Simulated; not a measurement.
# Y2Sb2K2S8, PBE: a self-consistent calculation at fixed positions

Program: an electronic-structure code (development build), plane waves with its own PAW datasets. The cell is a known structure type with other elements put in, then strained and with its atoms displaced. It was generated, and needn't be a real material.

## Input

Lengths are in Å, energies in eV and positions fractional. Keys for the starting density, mixing and convergence are left out.

```yaml
crystal:
  lattice:
    - [6.536797, -0.062505, -0.15458]
    - [-0.064576, 6.876005, -0.102229]
    - [-2.913358, -0.100057, 8.289404]
  atoms:
    - { symbol: "Y", position: [0.237349, 0.490454, 0.557657] }
    - { symbol: "Y", position: [0.774735, 0.975674, 0.444685] }
    - { symbol: Sb, position: [0.778181, 0.521711, 0.66919] }
    - { symbol: Sb, position: [0.227175, 0.038259, 0.324203] }
    - { symbol: K, position: [0.248749, 0.506045, 0.062291] }
    - { symbol: K, position: [0.741132, 0.006986, 0.929721] }
    - { symbol: S, position: [0.585284, 0.51759, 0.835194] }
    - { symbol: S, position: [0.421985, 0.00311, 0.154083] }
    - { symbol: S, position: [0.022296, 0.749898, 0.716821] }
    - { symbol: S, position: [0.967907, 0.261912, 0.271785] }
    - { symbol: S, position: [0.996992, 0.249501, 0.692322] }
    - { symbol: S, position: [0.020951, 0.739871, 0.297458] }
    - { symbol: S, position: [0.565584, 0.582271, 0.4322] }
    - { symbol: S, position: [0.431938, 0.079464, 0.569592] }
kpoints:
  mp_grid: { grid: [3, 3, 3], shift: [0.5, 0.5, 0.0] }
magnetization:
  spin_polarized: false
scf:
  occupations: { method: fermi_dirac }
  lower_state_search: "off"
hamiltonian:
  pseudopotentials: { kind: paw }
  xc: pbe
basis:
  ecutwfc: 420
```

## Result

- Free energy: -30968.4533 eV per cell, -2212.0324 eV per atom (its zero depends on the PAW datasets)
- Energy extrapolated to zero smearing: -30968.3738 eV per cell
- Valence electrons: 118
- k-points at the start of the run: 14
- Spin: not polarised

Electrons near each atom are the smooth valence density's integral over a sphere (radii in Å: Y 1.40, Sb 1.40, K 1.40, S 1.32). The spheres may overlap, only waves up to 11 Å⁻¹ are summed, and the values aren't ionic charges.

| Atom | Electrons |
|---|---|
| Y 1 | 8.84 |
| Y 2 | 8.79 |
| Sb 3 | 13.93 |
| Sb 4 | 13.76 |
| K 5 | 7.81 |
| K 6 | 7.81 |
| S 7 | 5.48 |
| S 8 | 5.41 |
| S 9 | 5.59 |
| S 10 | 5.45 |
| S 11 | 5.43 |
| S 12 | 5.38 |
| S 13 | 5.63 |
| S 14 | 5.60 |

Long-wave Fourier components of the smooth valence density, as its integral over the cell times exp(-iG·r), in electrons:

| h k l | d, Å | Re | Im |
|---|---|---|---|
| 0 0 1 | 8.215 | -25.5 | 0.26 |
| 0 1 0 | 6.873 | -0.97 | 0.03 |
| 1 0 0 | 6.114 | 7.76 | -0.30 |
| 1 0 -1 | 6.034 | 18.1 | -0.10 |
| 0 1 -1 | 5.353 | 2.98 | 24.8 |
| 0 1 1 | 5.193 | -1.26 | -24.8 |
| 1 -1 0 | 4.634 | 4.17 | -0.98 |
| 1 -1 -1 | 4.546 | -7.27 | 9.50 |
| 1 1 -1 | 4.523 | 6.23 | 8.32 |
| 1 1 0 | 4.505 | -6.06 | -1.70 |
| 1 0 1 | 4.238 | -25.3 | -0.54 |
| 1 0 -2 | 4.159 | -9.57 | 1.18 |
| 0 0 2 | 4.108 | -5.02 | -1.49 |
| 1 -1 1 | 3.666 | -3.63 | 8.17 |

This state isn't known to be the ground state.
